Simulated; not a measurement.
# Al4O6, LDA: a self-consistent calculation at fixed positions

Program: an electronic-structure code (development build), plane waves with its own PAW datasets. The cell is disordered. It was generated, and needn't be a real material.

## Input

Lengths are in Å, energies in eV and positions fractional. Keys for the starting density, mixing and convergence are left out.

```yaml
crystal:
  lattice:
    - [4.184511, 0.141968, -0.043321]
    - [-0.239557, 4.969278, 0.096038]
    - [-0.972584, -0.991627, 4.247791]
  atoms:
    - { symbol: Al, position: [0.379508, 0.296037, 0.454005] }
    - { symbol: Al, position: [0.352622, 0.863781, 0.648163] }
    - { symbol: Al, position: [0.908363, 0.104936, 0.84872] }
    - { symbol: Al, position: [0.837265, 0.602384, 0.82203] }
    - { symbol: O, position: [0.688364, 0.714619, 0.380111] }
    - { symbol: O, position: [0.285398, 0.410213, 0.903468] }
    - { symbol: O, position: [0.038403, 0.573156, 0.291615] }
    - { symbol: O, position: [0.753764, 0.013815, 0.251508] }
    - { symbol: O, position: [0.321414, 0.924483, 0.120601] }
    - { symbol: O, position: [0.663466, 0.363435, 0.140685] }
kpoints:
  mp_grid: { grid: [5, 4, 4], shift: [0.5, 0.0, 0.0] }
magnetization:
  spin_polarized: false
scf:
  occupations: { method: fermi_dirac }
  lower_state_search: "off"
hamiltonian:
  pseudopotentials: { kind: paw }
  xc: lda
basis:
  ecutwfc: 420
```

## Result

- Free energy: -5366.7786 eV per cell, -536.6779 eV per atom (its zero depends on the PAW datasets)
- Energy extrapolated to zero smearing: -5366.6963 eV per cell
- Valence electrons: 48
- k-points at the start of the run: 42
- Spin: not polarised

Electrons near each atom are the smooth valence density's integral over a sphere (radii in Å: Al 1.40, O 0.95). The spheres may overlap, only waves up to 11 Å⁻¹ are summed, and the values aren't ionic charges.

| Atom | Electrons |
|---|---|
| Al 1 | 2.56 |
| Al 2 | 2.64 |
| Al 3 | 2.65 |
| Al 4 | 2.62 |
| O 5 | 5.59 |
| O 6 | 5.61 |
| O 7 | 5.64 |
| O 8 | 5.51 |
| O 9 | 5.59 |
| O 10 | 5.60 |

Long-wave Fourier components of the smooth valence density, as its integral over the cell times exp(-iG·r), in electrons:

| h k l | d, Å | Re | Im |
|---|---|---|---|
| 0 1 0 | 4.873 | -3.23 | 2.35 |
| 0 0 1 | 4.255 | 5.35 | -15.1 |
| 1 0 0 | 4.062 | -2.83 | 3.16 |
| 0 1 -1 | 3.583 | -4.66 | -4.14 |
| 1 0 -1 | 3.374 | -10.9 | -5.86 |
| 1 -1 0 | 3.221 | -1.98 | 0.02 |
| 1 1 0 | 3.028 | -3.47 | 3.46 |
| 1 1 -1 | 2.926 | 5.09 | -0.29 |
| 0 1 1 | 2.926 | 3.87 | -7.99 |
| 1 -1 -1 | 2.644 | -0.08 | -7.95 |
| 1 0 1 | 2.636 | 4.80 | -6.34 |
| 1 -1 1 | 2.498 | -4.99 | 3.96 |
| 0 2 0 | 2.437 | 5.85 | 4.85 |
| 0 2 -1 | 2.326 | 5.88 | 12.3 |

This state isn't known to be the ground state.
